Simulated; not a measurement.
# Li2Au4, r2SCAN: a self-consistent calculation at fixed positions

Program: an electronic-structure code (development build), plane waves with its own PAW datasets. The cell is a known structure type with other elements put in, then strained and with its atoms displaced. It was generated, and needn't be a real material.

## Input

Lengths are in Å, energies in eV and positions fractional. Keys for the starting density, mixing and convergence are left out.

```yaml
crystal:
  lattice:
    - [5.011308, 0.080338, 0.121705]
    - [-2.436079, 4.689148, -0.054481]
    - [0.158986, 0.009611, 6.494796]
  atoms:
    - { symbol: Li, position: [0.420387, 0.713715, 0.25473] }
    - { symbol: Li, position: [0.665377, 0.393648, 0.754621] }
    - { symbol: Au, position: [0.946079, 0.952419, 0.00668] }
    - { symbol: Au, position: [0.976972, 0.09589, 0.497788] }
    - { symbol: Au, position: [0.581092, 0.310293, 0.273594] }
    - { symbol: Au, position: [0.258678, 0.729963, 0.794535] }
kpoints:
  mp_grid: { grid: [4, 4, 3], shift: [0.0, 0.0, 0.5] }
magnetization:
  spin_polarized: false
scf:
  occupations: { method: gaussian, width: 0.0568 }
  lower_state_search: "off"
hamiltonian:
  pseudopotentials: { kind: paw }
  xc: r2scan
basis:
  ecutwfc: 500
```

## Result

- Free energy: -53063.0924 eV per cell, -8843.8487 eV per atom (its zero depends on the PAW datasets)
- Energy extrapolated to zero smearing: -53063.0892 eV per cell
- Valence electrons: 82
- k-points at the start of the run: 26
- Spin: not polarised

Electrons near each atom are the smooth valence density's integral over a sphere (radii in Å: Li 1.40, Au 1.40). The spheres may overlap, only waves up to 11 Å⁻¹ are summed, and the values aren't ionic charges.

| Atom | Electrons |
|---|---|
| Li 1 | 2.45 |
| Li 2 | 2.34 |
| Au 3 | 17.66 |
| Au 4 | 17.61 |
| Au 5 | 17.68 |
| Au 6 | 17.71 |

Long-wave Fourier components of the smooth valence density, as its integral over the cell times exp(-iG·r), in electrons:

| h k l | d, Å | Re | Im |
|---|---|---|---|
| 0 0 1 | 6.489 | 2.17 | -1.45 |
| 0 1 0 | 4.728 | 17.6 | -2.43 |
| 1 0 0 | 4.481 | 12.2 | 0.34 |
| 1 -1 0 | 4.369 | 8.42 | -1.45 |
| 0 1 1 | 3.824 | -20.9 | 19.4 |
| 0 1 -1 | 3.818 | 25.0 | 16.2 |
| 1 0 1 | 3.766 | 18.5 | 9.20 |
| 1 -1 1 | 3.696 | -11.6 | -18.0 |
| 1 0 -1 | 3.613 | -16.2 | -13.2 |
| 1 -1 -1 | 3.556 | 11.7 | 5.41 |
| 0 0 2 | 3.244 | -1.30 | 9.87 |
| 1 1 0 | 2.705 | 39.5 | 7.22 |
| 1 0 2 | 2.685 | 36.3 | 4.71 |
| 0 1 2 | 2.677 | 22.9 | -5.51 |

This state isn't known to be the ground state.
